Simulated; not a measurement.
# Tb2Cl2O4H4Er, r2SCAN: a self-consistent calculation at fixed positions

Program: an electronic-structure code (development build), plane waves with its own PAW datasets. The cell is a crystal's, with a point defect. It was generated, and needn't be a real material.

## Input

Lengths are in Å, energies in eV and positions fractional. Keys for the starting density, mixing and convergence are left out.

```yaml
crystal:
  lattice:
    - [6.188109, -0.036863, 0.05866]
    - [-0.022224, 3.834911, 0.07415]
    - [-2.261971, 0.138714, 6.372144]
  atoms:
    - { symbol: Tb, position: [0.298776, 0.232169, 0.125352] }
    - { symbol: Tb, position: [0.703024, 0.758613, 0.878233] }
    - { symbol: Cl, position: [0.245254, 0.762188, 0.428867] }
    - { symbol: Cl, position: [0.754909, 0.257959, 0.564165] }
    - { symbol: O, position: [0.109249, 0.740488, 0.91765] }
    - { symbol: O, position: [0.897828, 0.244044, 0.094026] }
    - { symbol: H, position: [0.126595, 0.735386, 0.784703] }
    - { symbol: H, position: [0.888477, 0.250562, 0.222437] }
    - { symbol: O, position: [0.557704, 0.737613, 0.16534] }
    - { symbol: O, position: [0.43848, 0.242896, 0.8372] }
    - { symbol: H, position: [0.680071, 0.770519, 0.296734] }
    - { symbol: H, position: [0.317689, 0.271166, 0.696981] }
    - { symbol: Er, position: [0.073875, 0.189267, 0.504666] }
kpoints:
  mp_grid: { grid: [3, 5, 3], shift: [0.5, 0.0, 0.5] }
magnetization:
  spin_polarized: false
scf:
  occupations: { method: gaussian, width: 0.1198 }
  lower_state_search: standard
hamiltonian:
  pseudopotentials: { kind: paw }
  xc: r2scan
total_charge: 2
basis:
  ecutwfc: 500
```

## Result

- Free energy: -36538.9538 eV per cell, -2810.6888 eV per atom (its zero depends on the PAW datasets)
- Energy extrapolated to zero smearing: -36538.8630 eV per cell
- Valence electrons: 100
- k-points at the start of the run: 23
- Spin: not polarised

Electrons near each atom are the smooth valence density's integral over a sphere (radii in Å: Tb 1.40, Cl 1.28, O 0.95, H 0.66, Er 1.40). The spheres may overlap, only waves up to 11 Å⁻¹ are summed, and the values aren't ionic charges.

| Atom | Electrons |
|---|---|
| Tb 1 | 16.57 |
| Tb 2 | 16.51 |
| Cl 3 | 6.55 |
| Cl 4 | 6.43 |
| O 5 | 5.86 |
| O 6 | 5.92 |
| H 7 | 1.14 |
| H 8 | 1.33 |
| O 9 | 5.84 |
| O 10 | 5.80 |
| H 11 | 1.04 |
| H 12 | 1.08 |
| Er 13 | 20.78 |

Long-wave Fourier components of the smooth valence density, as its integral over the cell times exp(-iG·r), in electrons:

| h k l | d, Å | Re | Im |
|---|---|---|---|
| 0 0 1 | 6.390 | 8.47 | -0.38 |
| 1 0 0 | 5.851 | 6.87 | -8.89 |
| 1 0 -1 | 5.249 | -5.31 | 7.67 |
| 0 1 0 | 3.833 | 8.24 | -15.4 |
| 1 0 1 | 3.750 | -31.3 | 7.52 |
| 0 1 1 | 3.345 | -15.1 | 14.5 |
| 1 0 -2 | 3.290 | 30.9 | -5.62 |
| 0 1 -1 | 3.232 | 5.71 | 15.2 |
| 1 1 0 | 3.209 | -15.0 | -16.3 |
| 1 -1 0 | 3.203 | 24.0 | 9.28 |
| 0 0 2 | 3.195 | 18.5 | -1.00 |
| 1 -1 -1 | 3.141 | 1.98 | -9.96 |
| 2 0 -1 | 3.064 | -19.3 | 11.8 |
| 1 1 -1 | 3.051 | -9.59 | 15.6 |

This state isn't known to be the ground state.
